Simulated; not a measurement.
# Pb2F2Cl2, B3LYP: a self-consistent calculation at fixed positions

Program: an electronic-structure code (development build), plane waves with its own PAW datasets. The cell is a known structure type with other elements put in, at an estimated volume. It was generated, and needn't be a real material.

## Input

Lengths are in Å, energies in eV and positions fractional. Keys for the starting density, mixing and convergence are left out.

```yaml
crystal:
  lattice:
    - [4.058341, 0.0, 0.0]
    - [0.0, 4.058341, 0.0]
    - [0.0, 0.0, 7.369094]
  atoms:
    - { symbol: Pb, position: [0.0, 0.5, 0.195] }
    - { symbol: Pb, position: [0.5, 0.0, 0.805] }
    - { symbol: F, position: [0.0, 0.0, 0.0] }
    - { symbol: F, position: [0.5, 0.5, 0.0] }
    - { symbol: Cl, position: [0.0, 0.5, 0.65] }
    - { symbol: Cl, position: [0.5, 0.0, 0.35] }
kpoints:
  mp_grid: { grid: [3, 3, 2], shift: [0, 0, 0] }
magnetization:
  spin_polarized: false
scf:
  occupations: { method: fermi_dirac }
hamiltonian:
  pseudopotentials: { kind: paw }
  xc: b3lyp
basis:
  ecutwfc: 420
```

## Result

The hybrid ran on the mesh above. Its free energy and density were then corrected to a 5×5×3 mesh, by adding the change that a BLYP run showed between the two meshes.

- Free energy: -27640.1271 eV per cell, -4606.6878 eV per atom (its zero depends on the PAW datasets)
- Valence electrons: 56
- k-points at the start of the run: 6
- Spin: not polarised

Electrons near each atom are the smooth valence density's integral over a sphere (radii in Å: Pb 1.40, F 0.96, Cl 1.28). The spheres may overlap, only waves up to 11 Å⁻¹ are summed, and the values aren't ionic charges.

| Atom | Electrons |
|---|---|
| Pb 1 | 11.73 |
| Pb 2 | 11.73 |
| F 3 | 6.74 |
| F 4 | 6.74 |
| Cl 5 | 6.23 |
| Cl 6 | 6.23 |

Long-wave Fourier components of the smooth valence density, as its integral over the cell times exp(-iG·r), in electrons:

| h k l | d, Å | Re | Im |
|---|---|---|---|
| 0 0 1 | 7.369 | 14.3 | 0.00 |
| 0 0 2 | 3.684 | -4.46 | 0.00 |
| 0 1 1 | 3.555 | 0.00 | 9.16 |
| 0 1 -1 | 3.555 | 0.00 | -9.16 |
| 1 0 1 | 3.555 | 0.00 | -9.16 |
| 1 0 -1 | 3.555 | 0.00 | 9.16 |
| 1 1 0 | 2.870 | -10.1 | 0.00 |
| 1 -1 0 | 2.870 | -10.1 | 0.00 |
| 0 1 2 | 2.728 | 0.00 | 14.4 |
| 0 1 -2 | 2.728 | 0.00 | -14.4 |
| 1 0 2 | 2.728 | 0.00 | -14.4 |
| 1 0 -2 | 2.728 | 0.00 | 14.4 |
| 1 1 1 | 2.674 | 9.34 | 0.00 |
| 1 1 -1 | 2.674 | 9.34 | 0.00 |

This state isn't known to be the ground state.
